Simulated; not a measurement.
# Pb2Pd2O4, PBE: a self-consistent calculation at fixed positions

Program: an electronic-structure code (development build), plane waves with its own PAW datasets. The cell is strained, with displaced atoms. It was generated, and needn't be a real material.

## Input

Lengths are in Å, energies in eV and positions fractional. Keys for the starting density, mixing and convergence are left out.

```yaml
crystal:
  lattice:
    - [-0.009242, 0.044949, 4.624654]
    - [4.775763, -2.667989, 2.276598]
    - [4.79294, 2.681729, -2.295361]
  atoms:
    - { symbol: Pb, position: [0.010016, 0.755714, 0.225245] }
    - { symbol: Pb, position: [0.918311, 0.302799, 0.708638] }
    - { symbol: Pd, position: [0.508149, 0.975095, 0.521948] }
    - { symbol: Pd, position: [0.548413, 0.474143, 0.043606] }
    - { symbol: O, position: [0.955762, 0.394571, 0.331724] }
    - { symbol: O, position: [0.547323, 0.15013, 0.111741] }
    - { symbol: O, position: [0.99681, 0.6137, 0.633892] }
    - { symbol: O, position: [0.480466, 0.837213, 0.879496] }
kpoints:
  mp_grid: { grid: [5, 4, 4], shift: [0.5, 0.0, 0.5] }
magnetization:
  spin_polarized: false
scf:
  occupations: { method: fermi_dirac }
  lower_state_search: "off"
hamiltonian:
  pseudopotentials: { kind: paw }
  xc: pbe
basis:
  ecutwfc: 420
```

## Result

- Free energy: -40021.4049 eV per cell, -5002.6756 eV per atom (its zero depends on the PAW datasets)
- Energy extrapolated to zero smearing: -40021.3719 eV per cell
- Valence electrons: 88
- k-points at the start of the run: 40
- Spin: not polarised

Electrons near each atom are the smooth valence density's integral over a sphere (radii in Å: Pb 1.40, Pd 1.40, O 0.95). The spheres may overlap, only waves up to 11 Å⁻¹ are summed, and the values aren't ionic charges.

| Atom | Electrons |
|---|---|
| Pb 1 | 12.14 |
| Pb 2 | 12.21 |
| Pd 3 | 17.13 |
| Pd 4 | 18.27 |
| O 5 | 5.81 |
| O 6 | 5.70 |
| O 7 | 5.70 |
| O 8 | 5.67 |

Long-wave Fourier components of the smooth valence density, as the integral over the cell of the density times exp(-iG·r), in electrons:

| h k l | d, Å | Re | Im |
|---|---|---|---|
| 0 1 1 | 4.784 | -11.0 | 1.69 |
| 0 0 1 | 4.705 | 0.25 | -2.61 |
| 0 1 0 | 4.693 | -5.20 | 0.96 |
| 1 0 -1 | 4.170 | -11.2 | 2.43 |
| 1 1 0 | 4.157 | -8.02 | -3.98 |
| 1 0 0 | 3.545 | -9.06 | 10.5 |
| 1 1 -1 | 3.477 | 9.30 | 8.34 |
| 1 -1 -1 | 2.850 | 34.7 | -0.17 |
| 1 1 1 | 2.847 | 36.0 | -1.88 |
| 1 0 -2 | 2.819 | -39.2 | -1.99 |
| 1 2 0 | 2.806 | -29.9 | -1.12 |
| 0 1 2 | 2.749 | 1.97 | 3.63 |
| 0 2 1 | 2.742 | -4.90 | -1.31 |
| 0 1 -1 | 2.697 | -16.0 | -3.66 |

This state isn't known to be the ground state.
